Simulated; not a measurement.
# Si2SmAg2, PBE: a self-consistent calculation at fixed positions

Program: an electronic-structure code (development build), plane waves with its own PAW datasets. The cell is disordered. It was generated, and needn't be a real material.

## Input

Lengths are in Å, energies in eV and positions fractional. Keys for the starting density, mixing and convergence are left out.

```yaml
crystal:
  lattice:
    - [4.219269, -0.534593, 0.463504]
    - [0.946271, 4.768229, -0.900325]
    - [0.479061, -0.432942, 5.270001]
  atoms:
    - { symbol: Si, position: [0.300014, 0.563418, 0.396155] }
    - { symbol: Si, position: [0.609163, 0.446435, 0.653845] }
    - { symbol: Sm, position: [0.996698, 0.678482, 0.007487] }
    - { symbol: Ag, position: [0.519694, 0.153846, 0.990404] }
    - { symbol: Ag, position: [0.07448, 0.073525, 0.546616] }
kpoints:
  mp_grid: { grid: [4, 4, 4], shift: [0.0, 0.0, 0.0] }
magnetization:
  spin_polarized: false
scf:
  occupations: { method: fermi_dirac }
  lower_state_search: "off"
hamiltonian:
  pseudopotentials: { kind: paw }
  xc: pbe
basis:
  ecutwfc: 420
```

## Result

- Free energy: -24692.7074 eV per cell, -4938.5415 eV per atom (its zero depends on the PAW datasets)
- Energy extrapolated to zero smearing: -24692.2996 eV per cell
- Valence electrons: 62
- k-points at the start of the run: 36
- Spin: not polarised

Electrons near each atom are the smooth valence density's integral over a sphere (radii in Å: Si 1.40, Sm 1.40, Ag 1.40). The spheres may overlap, only waves up to 11 Å⁻¹ are summed, and the values aren't ionic charges.

| Atom | Electrons |
|---|---|
| Si 1 | 3.45 |
| Si 2 | 3.45 |
| Sm 3 | 13.76 |
| Ag 4 | 18.11 |
| Ag 5 | 18.13 |

Long-wave Fourier components of the smooth valence density, as the integral over the cell of the density times exp(-iG·r), in electrons:

| h k l | d, Å | Re | Im |
|---|---|---|---|
| 0 0 1 | 5.019 | 9.54 | 5.67 |
| 0 1 0 | 4.771 | 13.5 | -9.18 |
| 1 0 0 | 4.163 | 7.36 | -5.45 |
| 0 1 -1 | 4.013 | -10.7 | -0.47 |
| 1 0 1 | 3.632 | -15.1 | 10.3 |
| 1 1 0 | 3.312 | -0.24 | 10.1 |
| 0 1 1 | 3.083 | -3.01 | 6.42 |
| 1 -1 1 | 3.034 | -22.9 | -13.7 |
| 1 -1 0 | 2.987 | 1.07 | -17.1 |
| 1 0 -1 | 2.899 | -14.1 | 5.72 |
| 1 1 1 | 2.764 | -13.6 | 28.4 |
| 1 1 -1 | 2.764 | -19.7 | 24.1 |
| 0 0 2 | 2.509 | 26.8 | -5.33 |
| 0 1 -2 | 2.503 | 12.5 | -1.99 |

This state isn't known to be the ground state. Spin polarisation was switched off, and a magnetic state may lie much lower.
